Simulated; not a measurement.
# F10Au2Si2, r2SCAN: a self-consistent calculation at fixed positions

Program: an electronic-structure code (development build), plane waves with its own PAW datasets. The cell is a known structure type with other elements put in, then strained and with its atoms displaced. It was generated, and needn't be a real material.

## Input

Lengths are in Å, energies in eV and positions fractional. Keys for the starting density, mixing and convergence are left out.

```yaml
crystal:
  lattice:
    - [7.113598, 0.042362, -0.007489]
    - [0.042362, 7.131074, -0.002572]
    - [-0.004484, -0.00154, 4.233653]
  atoms:
    - { symbol: F, position: [0.302226, 0.596121, 0.241141] }
    - { symbol: F, position: [0.914526, 0.32796, 0.18368] }
    - { symbol: F, position: [0.183842, 0.912872, 0.205282] }
    - { symbol: F, position: [0.573216, 0.190882, 0.199339] }
    - { symbol: F, position: [0.678279, 0.408407, 0.807475] }
    - { symbol: F, position: [0.057051, 0.691117, 0.792098] }
    - { symbol: F, position: [0.801541, 0.085733, 0.792643] }
    - { symbol: F, position: [0.401436, 0.823108, 0.777894] }
    - { symbol: F, position: [0.26936, 0.229444, 0.747296] }
    - { symbol: F, position: [0.777921, 0.763898, 0.317401] }
    - { symbol: Au, position: [0.269982, 0.228989, 0.233484] }
    - { symbol: Au, position: [0.777605, 0.757602, 0.813739] }
    - { symbol: Si, position: [0.254914, 0.769553, 0.955146] }
    - { symbol: Si, position: [0.748248, 0.255522, 0.986401] }
kpoints:
  mp_grid: { grid: [3, 3, 4], shift: [0.0, 0.5, 0.5] }
magnetization:
  spin_polarized: false
scf:
  occupations: { method: gaussian, width: 0.0161 }
  lower_state_search: "off"
hamiltonian:
  pseudopotentials: { kind: paw }
  xc: r2scan
basis:
  ecutwfc: 500
```

## Result

- Free energy: -35701.9964 eV per cell, -2550.1426 eV per atom (its zero depends on the PAW datasets)
- Energy extrapolated to zero smearing: -35701.9964 eV per cell
- Valence electrons: 116
- k-points at the start of the run: 18
- Spin: not polarised

Electrons near each atom are the smooth valence density's integral over a sphere (radii in Å: F 0.96, Au 1.40, Si 1.40). The spheres may overlap, only waves up to 11 Å⁻¹ are summed, and the values aren't ionic charges.

| Atom | Electrons |
|---|---|
| F 1 | 6.74 |
| F 2 | 6.85 |
| F 3 | 6.87 |
| F 4 | 6.86 |
| F 5 | 6.95 |
| F 6 | 6.84 |
| F 7 | 6.89 |
| F 8 | 6.98 |
| F 9 | 6.72 |
| F 10 | 6.71 |
| Au 11 | 17.84 |
| Au 12 | 17.91 |
| Si 13 | 8.95 |
| Si 14 | 10.13 |

Long-wave Fourier components of the smooth valence density, as its integral over the cell times exp(-iG·r), in electrons:

| h k l | d, Å | Re | Im |
|---|---|---|---|
| 0 1 0 | 7.131 | 4.89 | 0.41 |
| 1 0 0 | 7.113 | 1.40 | -0.11 |
| 1 1 0 | 5.066 | -17.2 | 5.75 |
| 1 -1 0 | 5.006 | 14.5 | -11.4 |
| 0 0 1 | 4.234 | 21.0 | 0.02 |
| 0 1 -1 | 3.642 | 23.5 | -1.40 |
| 1 0 -1 | 3.641 | 26.3 | 1.96 |
| 0 1 1 | 3.639 | -22.5 | -0.46 |
| 1 0 1 | 3.635 | -23.4 | 6.15 |
| 0 2 0 | 3.565 | -45.8 | -0.79 |
| 2 0 0 | 3.557 | -43.7 | 11.6 |
| 1 1 -1 | 3.252 | 4.58 | -1.17 |
| 1 1 1 | 3.245 | 1.66 | 0.09 |
| 1 -1 -1 | 3.234 | -4.06 | -2.97 |

This state isn't known to be the ground state.
